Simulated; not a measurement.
# As2Cu3O6Br2, r2SCAN: a self-consistent calculation at fixed positions

Program: an electronic-structure code (development build), plane waves with its own PAW datasets. The cell is a known structure type with other elements put in, at an estimated volume. It was generated, and needn't be a real material.

## Input

Lengths are in Å, energies in eV and positions fractional. Keys for the starting density, mixing and convergence are left out.

```yaml
crystal:
  lattice:
    - [-7.886627, 0.0, 0.0]
    - [-1.339339, -3.019124, 4.27647]
    - [-1.339339, 3.019124, 4.27647]
  atoms:
    - { symbol: As, position: [0.76057, 0.66206, 0.66206] }
    - { symbol: As, position: [0.23943, 0.33794, 0.33794] }
    - { symbol: Cu, position: [0.64117, 0.08294, 0.08294] }
    - { symbol: Cu, position: [0.35883, 0.91706, 0.91706] }
    - { symbol: O, position: [0.6325, 0.3858, 0.779] }
    - { symbol: O, position: [0.3675, 0.221, 0.6142] }
    - { symbol: O, position: [0.3675, 0.6142, 0.221] }
    - { symbol: O, position: [0.6325, 0.779, 0.3858] }
    - { symbol: Cu, position: [0.5, 0.5, 0.5] }
    - { symbol: O, position: [0.3717, 0.1405, 0.1405] }
    - { symbol: O, position: [0.6283, 0.8595, 0.8595] }
    - { symbol: Br, position: [0.86042, 0.21243, 0.21243] }
    - { symbol: Br, position: [0.13958, 0.78757, 0.78757] }
kpoints:
  mp_grid: { grid: [3, 4, 4], shift: [0.0, 0.5, 0.5] }
magnetization:
  spin_polarized: false
scf:
  occupations: { method: fermi_dirac }
  lower_state_search: "off"
hamiltonian:
  pseudopotentials: { kind: paw }
  xc: r2scan
basis:
  ecutwfc: 500
```

## Result

- Free energy: -38614.6932 eV per cell, -2970.3610 eV per atom (its zero depends on the PAW datasets)
- Energy extrapolated to zero smearing: -38614.5979 eV per cell
- Valence electrons: 137
- k-points at the start of the run: 16
- Spin: not polarised

Electrons near each atom are the smooth valence density's integral over a sphere (radii in Å: As 1.40, Cu 1.40, O 0.95, Br 1.40). The spheres may overlap, only waves up to 11 Å⁻¹ are summed, and the values aren't ionic charges.

| Atom | Electrons |
|---|---|
| As 1 | 14.96 |
| As 2 | 14.96 |
| Cu 3 | 19.31 |
| Cu 4 | 19.31 |
| O 5 | 5.76 |
| O 6 | 5.76 |
| O 7 | 5.76 |
| O 8 | 5.76 |
| Cu 9 | 19.43 |
| O 10 | 5.74 |
| O 11 | 5.74 |
| Br 12 | 6.07 |
| Br 13 | 6.07 |

Long-wave Fourier components of the smooth valence density, as its integral over the cell times exp(-iG·r), in electrons:

| h k l | d, Å | Re | Im |
|---|---|---|---|
| 1 0 0 | 7.526 | -54.5 | 0.00 |
| 0 0 1 | 4.933 | 2.42 | 0.00 |
| 0 1 0 | 4.933 | 2.42 | 0.00 |
| 1 0 1 | 4.496 | -10.7 | 0.00 |
| 1 1 0 | 4.496 | -10.7 | 0.00 |
| 1 1 1 | 4.313 | 13.6 | 0.00 |
| 0 1 1 | 4.277 | 22.6 | 0.00 |
| 1 0 -1 | 3.834 | 7.21 | 0.00 |
| 1 -1 0 | 3.834 | 7.21 | 0.00 |
| 2 0 0 | 3.763 | -16.5 | 0.00 |
| 2 1 1 | 3.368 | -4.95 | 0.00 |
| 1 -1 -1 | 3.317 | -80.3 | 0.00 |
| 2 0 1 | 3.277 | -9.86 | 0.00 |
| 2 1 0 | 3.277 | -9.86 | 0.00 |

This state isn't known to be the ground state.
